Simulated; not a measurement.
# Br8La4, r2SCAN: a self-consistent calculation at fixed positions

Program: an electronic-structure code (development build), plane waves with its own PAW datasets. The cell is a known structure type with other elements put in, then strained and with its atoms displaced. It was generated, and needn't be a real material.

## Input

Lengths are in Å, energies in eV and positions fractional. Keys for the starting density, mixing and convergence are left out.

```yaml
crystal:
  lattice:
    - [7.951576, 0.035551, 0.039178]
    - [0.021289, 4.956246, 0.095051]
    - [0.046956, 0.190236, 9.743134]
  atoms:
    - { symbol: Br, position: [0.032341, 0.249739, 0.839054] }
    - { symbol: Br, position: [0.471485, 0.754922, 0.33973] }
    - { symbol: Br, position: [0.536752, 0.240662, 0.658734] }
    - { symbol: Br, position: [0.967216, 0.748837, 0.157644] }
    - { symbol: La, position: [0.238161, 0.257206, 0.11167] }
    - { symbol: La, position: [0.254326, 0.759419, 0.61634] }
    - { symbol: La, position: [0.745214, 0.249429, 0.37741] }
    - { symbol: La, position: [0.755168, 0.745172, 0.879112] }
    - { symbol: Br, position: [0.139995, 0.249841, 0.428635] }
    - { symbol: Br, position: [0.355497, 0.73819, 0.928414] }
    - { symbol: Br, position: [0.635114, 0.266223, 0.068195] }
    - { symbol: Br, position: [0.860473, 0.746228, 0.574025] }
kpoints:
  mp_grid: { grid: [3, 4, 2], shift: [0.0, 0.5, 0.0] }
magnetization:
  spin_polarized: false
scf:
  occupations: { method: fermi_dirac, width: 0.0253 }
  lower_state_search: "off"
hamiltonian:
  pseudopotentials: { kind: paw }
  xc: r2scan
basis:
  ecutwfc: 500
```

## Result

- Free energy: -47423.6783 eV per cell, -3951.9732 eV per atom (its zero depends on the PAW datasets)
- Energy extrapolated to zero smearing: -47423.6576 eV per cell
- Valence electrons: 100
- k-points at the start of the run: 12
- Spin: not polarised

Electrons near each atom are the smooth valence density's integral over a sphere (radii in Å: Br 1.40, La 1.40). The spheres may overlap, only waves up to 11 Å⁻¹ are summed, and the values aren't ionic charges.

| Atom | Electrons |
|---|---|
| Br 1 | 6.11 |
| Br 2 | 6.10 |
| Br 3 | 6.10 |
| Br 4 | 6.10 |
| La 5 | 8.13 |
| La 6 | 8.12 |
| La 7 | 8.11 |
| La 8 | 8.12 |
| Br 9 | 6.15 |
| Br 10 | 6.16 |
| Br 11 | 6.16 |
| Br 12 | 6.16 |

Long-wave Fourier components of the smooth valence density, as its integral over the cell times exp(-iG·r), in electrons:

| h k l | d, Å | Re | Im |
|---|---|---|---|
| 0 0 1 | 9.737 | 0.37 | 0.40 |
| 1 0 0 | 7.951 | 0.48 | 0.11 |
| 1 0 1 | 6.188 | 0.09 | -0.28 |
| 1 0 -1 | 6.130 | -0.12 | -0.39 |
| 0 1 0 | 4.953 | -0.69 | 0.01 |
| 0 0 2 | 4.869 | 6.60 | 0.03 |
| 0 1 1 | 4.486 | -11.5 | 0.14 |
| 0 1 -1 | 4.348 | 8.04 | -0.72 |
| 1 1 0 | 4.220 | -0.01 | -0.49 |
| 1 -1 0 | 4.188 | 0.02 | -0.30 |
| 1 0 2 | 4.170 | -10.2 | -1.68 |
| 1 0 -2 | 4.135 | 9.93 | -0.99 |
| 2 0 0 | 3.975 | -10.4 | -1.00 |
| 1 1 1 | 3.927 | -6.40 | 0.07 |

This state isn't known to be the ground state.
